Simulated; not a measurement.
# Na6S8P2, r2SCAN: a self-consistent calculation at fixed positions

Program: an electronic-structure code (development build), plane waves with its own PAW datasets. The cell is a crystal's, with a point defect. It was generated, and needn't be a real material.

## Input

Lengths are in Å, energies in eV and positions fractional. Keys for the starting density, mixing and convergence are left out.

```yaml
crystal:
  lattice:
    - [7.194533, -0.081359, 0.015364]
    - [-0.081359, 7.066483, 0.040439]
    - [0.015639, 0.041163, 7.227436]
  atoms:
    - { symbol: Na, position: [0.993692, 0.504964, 0.416791] }
    - { symbol: Na, position: [0.498417, 0.98838, 0.574679] }
    - { symbol: Na, position: [0.511483, 0.025012, 0.082255] }
    - { symbol: Na, position: [0.967849, 0.49361, 0.939872] }
    - { symbol: Na, position: [0.982769, 0.990548, 0.999581] }
    - { symbol: S, position: [0.512017, 0.510748, 0.500138] }
    - { symbol: P, position: [0.01426, 0.986441, 0.512213] }
    - { symbol: P, position: [0.465541, 0.48892, 0.00227] }
    - { symbol: S, position: [0.307323, 0.35278, 0.173613] }
    - { symbol: S, position: [0.349459, 0.666888, 0.854389] }
    - { symbol: S, position: [0.694524, 0.668585, 0.146452] }
    - { symbol: Na, position: [0.650991, 0.303875, 0.815129] }
    - { symbol: S, position: [0.812775, 0.158326, 0.32303] }
    - { symbol: S, position: [0.834534, 0.800273, 0.649424] }
    - { symbol: S, position: [0.175809, 0.852305, 0.320379] }
    - { symbol: S, position: [0.147956, 0.187743, 0.681716] }
kpoints:
  mp_grid: { grid: [3, 3, 3], shift: [0.5, 0.0, 0.0] }
magnetization:
  spin_polarized: false
scf:
  occupations: { method: fermi_dirac }
  lower_state_search: "off"
hamiltonian:
  pseudopotentials: { kind: paw }
  xc: r2scan
total_charge: 1
basis:
  ecutwfc: 500
```

## Result

- Free energy: -17708.6669 eV per cell, -1106.7917 eV per atom (its zero depends on the PAW datasets)
- Energy extrapolated to zero smearing: -17708.5282 eV per cell
- Valence electrons: 111
- k-points at the start of the run: 14
- Spin: not polarised

Electrons near each atom are the smooth valence density's integral over a sphere (radii in Å: Na 1.40, S 1.32, P 1.39). The spheres may overlap, only waves up to 11 Å⁻¹ are summed, and the values aren't ionic charges.

| Atom | Electrons |
|---|---|
| Na 1 | 8.21 |
| Na 2 | 8.16 |
| Na 3 | 8.19 |
| Na 4 | 8.19 |
| Na 5 | 8.20 |
| S 6 | 4.85 |
| P 7 | 5.10 |
| P 8 | 5.61 |
| S 9 | 5.51 |
| S 10 | 5.58 |
| S 11 | 5.16 |
| Na 12 | 8.40 |
| S 13 | 5.21 |
| S 14 | 5.37 |
| S 15 | 5.39 |
| S 16 | 5.33 |

Long-wave Fourier components of the smooth valence density, as its integral over the cell times exp(-iG·r), in electrons:

| h k l | d, Å | Re | Im |
|---|---|---|---|
| 0 0 1 | 7.227 | 5.46 | 1.07 |
| 1 0 0 | 7.193 | 1.57 | 5.51 |
| 0 1 0 | 7.065 | 1.36 | -2.70 |
| 1 0 1 | 5.110 | -6.00 | -1.44 |
| 1 -1 0 | 5.099 | -4.98 | -3.57 |
| 1 0 -1 | 5.087 | -0.08 | 4.85 |
| 0 1 1 | 5.081 | -0.99 | -3.82 |
| 0 1 -1 | 5.023 | -6.90 | -1.81 |
| 1 1 0 | 4.984 | -1.86 | 2.40 |
| 1 -1 -1 | 4.176 | 0.59 | -0.74 |
| 1 -1 1 | 4.156 | 5.46 | 0.02 |
| 1 1 1 | 4.124 | 6.54 | 7.04 |
| 1 1 -1 | 4.081 | 3.75 | -1.21 |
| 0 0 2 | 3.614 | 15.6 | 0.69 |

This state isn't known to be the ground state.
